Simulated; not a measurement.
# O4C4H2Li2, a composed functional: a self-consistent calculation at fixed positions

Program: an electronic-structure code (development build), plane waves with its own PAW datasets. The cell is strained, with displaced atoms. It was generated, and needn't be a real material.

## Input

Lengths are in Å, energies in eV and positions fractional. Keys for the starting density, mixing and convergence are left out.

```yaml
crystal:
  lattice:
    - [3.346409, -0.000879, 0.046738]
    - [0.968457, 4.853663, 0.025841]
    - [0.543098, 1.680489, 7.250841]
  atoms:
    - { symbol: O, position: [0.893523, 0.818136, 0.718539] }
    - { symbol: O, position: [0.096919, 0.182535, 0.287332] }
    - { symbol: O, position: [0.595598, 0.277453, 0.642517] }
    - { symbol: O, position: [0.407371, 0.73265, 0.351607] }
    - { symbol: C, position: [0.797765, 0.05606, 0.753341] }
    - { symbol: C, position: [0.203647, 0.936302, 0.246879] }
    - { symbol: C, position: [0.91651, 0.103482, 0.932865] }
    - { symbol: C, position: [0.096607, 0.889829, 0.068018] }
    - { symbol: H, position: [0.85189, 0.324569, 0.95091] }
    - { symbol: H, position: [0.141471, 0.677794, 0.049012] }
    - { symbol: Li, position: [0.450861, 0.681442, 0.626876] }
    - { symbol: Li, position: [0.552302, 0.32306, 0.379808] }
kpoints:
  mp_grid: { grid: [6, 4, 3], shift: [0.0, 0.0, 0.5] }
magnetization:
  spin_polarized: false
scf:
  occupations: { method: gaussian, width: 0.2122 }
  lower_state_search: "off"
hamiltonian:
  pseudopotentials: { kind: paw }
  xc: { exchange: { b88: 0.31, rpbe: 0.69 }, correlation: vwn5 }
basis:
  ecutwfc: 420
```

## Result

- Free energy: -3789.1918 eV per cell, -315.7660 eV per atom (its zero depends on the PAW datasets)
- Energy extrapolated to zero smearing: -3789.1918 eV per cell
- Valence electrons: 48
- k-points at the start of the run: 38
- Spin: not polarised

Electrons near each atom are the smooth valence density's integral over a sphere (radii in Å: O 0.95, C 1.06, H 0.66, Li 1.40). The spheres may overlap, only waves up to 11 Å⁻¹ are summed, and the values aren't ionic charges.

| Atom | Electrons |
|---|---|
| O 1 | 6.05 |
| O 2 | 5.96 |
| O 3 | 5.95 |
| O 4 | 6.05 |
| C 5 | 5.50 |
| C 6 | 5.58 |
| C 7 | 4.58 |
| C 8 | 4.65 |
| H 9 | 0.86 |
| H 10 | 0.91 |
| Li 11 | 3.41 |
| Li 12 | 3.51 |

Long-wave Fourier components of the smooth valence density, as its integral over the cell times exp(-iG·r), in electrons:

| h k l | d, Å | Re | Im |
|---|---|---|---|
| 0 0 1 | 7.238 | -4.80 | -0.05 |
| 0 1 0 | 4.726 | 10.7 | 0.25 |
| 0 1 1 | 4.450 | 5.44 | 0.31 |
| 0 0 2 | 3.619 | -11.6 | 0.22 |
| 0 1 -1 | 3.598 | 4.76 | 0.57 |
| 1 0 0 | 3.279 | 2.60 | 0.18 |
| 0 1 2 | 3.255 | -3.89 | -0.23 |
| 1 0 1 | 3.035 | -3.75 | -0.27 |
| 1 1 0 | 2.956 | 14.5 | -0.40 |
| 1 0 -1 | 2.942 | 23.5 | -0.22 |
| 1 1 1 | 2.927 | -14.8 | -0.03 |
| 0 1 -2 | 2.601 | -5.22 | -0.94 |
| 1 1 -1 | 2.579 | 12.5 | 0.34 |
| 1 1 2 | 2.523 | 8.27 | 0.01 |

This state isn't known to be the ground state.
